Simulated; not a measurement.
# PbO3Mn, HSE06: a self-consistent calculation at fixed positions

Program: an electronic-structure code (development build), plane waves with its own PAW datasets. The cell is a known structure type with other elements put in, at an estimated volume. It was generated, and needn't be a real material.

## Input

Lengths are in Å, energies in eV and positions fractional. Keys for the starting density, mixing and convergence are left out.

```yaml
crystal:
  lattice:
    - [2.885198, 2.888627, 0.0]
    - [2.885198, -2.888627, 0.0]
    - [0.0, 0.0, -4.050054]
  atoms:
    - { symbol: Pb, position: [0.0, 0.0, 0.0] }
    - { symbol: O, position: [0.482, 0.038, 0.5] }
    - { symbol: O, position: [0.962, 0.518, 0.5] }
    - { symbol: O, position: [0.48, 0.52, 0.0] }
    - { symbol: Mn, position: [0.469, 0.531, 0.5], spin: 3.15 }
  symmetry: { detect: false, time_reversal: true }
kpoints:
  mp_grid: { grid: [3, 3, 3], shift: [0, 0, 0] }
magnetization:
  spin_polarized: true
scf:
  occupations: { method: fermi_dirac }
hamiltonian:
  pseudopotentials: { kind: paw }
  xc: hse06
basis:
  ecutwfc: 420
```

## Result

The hybrid ran on the mesh above. Its free energy and density were then corrected to a 5×5×5 mesh, by adding the change that a PBE run showed between the two meshes.

- Free energy: -17507.4930 eV per cell, -3501.4986 eV per atom (its zero depends on the PAW datasets)
- Valence electrons: 47
- k-points at the start of the run: 14
- Spin: collinear
- Total spin moment of the cell: about 3.0 μB

Electrons near each atom are the smooth valence density's integral over a sphere (radii in Å: Pb 1.40, O 0.95, Mn 1.40). The spheres may overlap, only waves up to 11 Å⁻¹ are summed, and the values aren't ionic charges. The spin moments are the program's own, from other spheres that don't overlap.

| Atom | Electrons | Spin moment, μB |
|---|---|---|
| Pb 1 | 11.64 | -0.05 |
| O 2 | 5.59 | -0.21 |
| O 3 | 5.58 | -0.23 |
| O 4 | 5.60 | -0.18 |
| Mn 5 | 14.58 | 3.28 |

Long-wave Fourier components of the smooth valence density, as its integral over the cell times exp(-iG·r), in electrons:

| h k l | d, Å | Re | Im |
|---|---|---|---|
| 0 1 0 | 4.083 | -7.30 | 2.27 |
| 1 0 0 | 4.083 | -7.30 | -2.27 |
| 0 0 1 | 4.050 | -7.44 | 0.00 |
| 1 -1 0 | 2.889 | 12.3 | 1.82 |
| 1 1 0 | 2.885 | 12.7 | 0.00 |
| 0 1 1 | 2.875 | 12.5 | -0.82 |
| 0 1 -1 | 2.875 | 12.5 | -0.82 |
| 1 0 1 | 2.875 | 12.5 | 0.82 |
| 1 0 -1 | 2.875 | 12.5 | 0.82 |
| 1 -1 1 | 2.352 | 8.03 | 0.17 |
| 1 -1 -1 | 2.352 | 8.03 | 0.17 |
| 1 1 1 | 2.350 | 7.89 | 0.00 |
| 1 1 -1 | 2.350 | 7.89 | 0.00 |
| 0 2 0 | 2.041 | 20.2 | -5.76 |

This state isn't known to be the ground state.
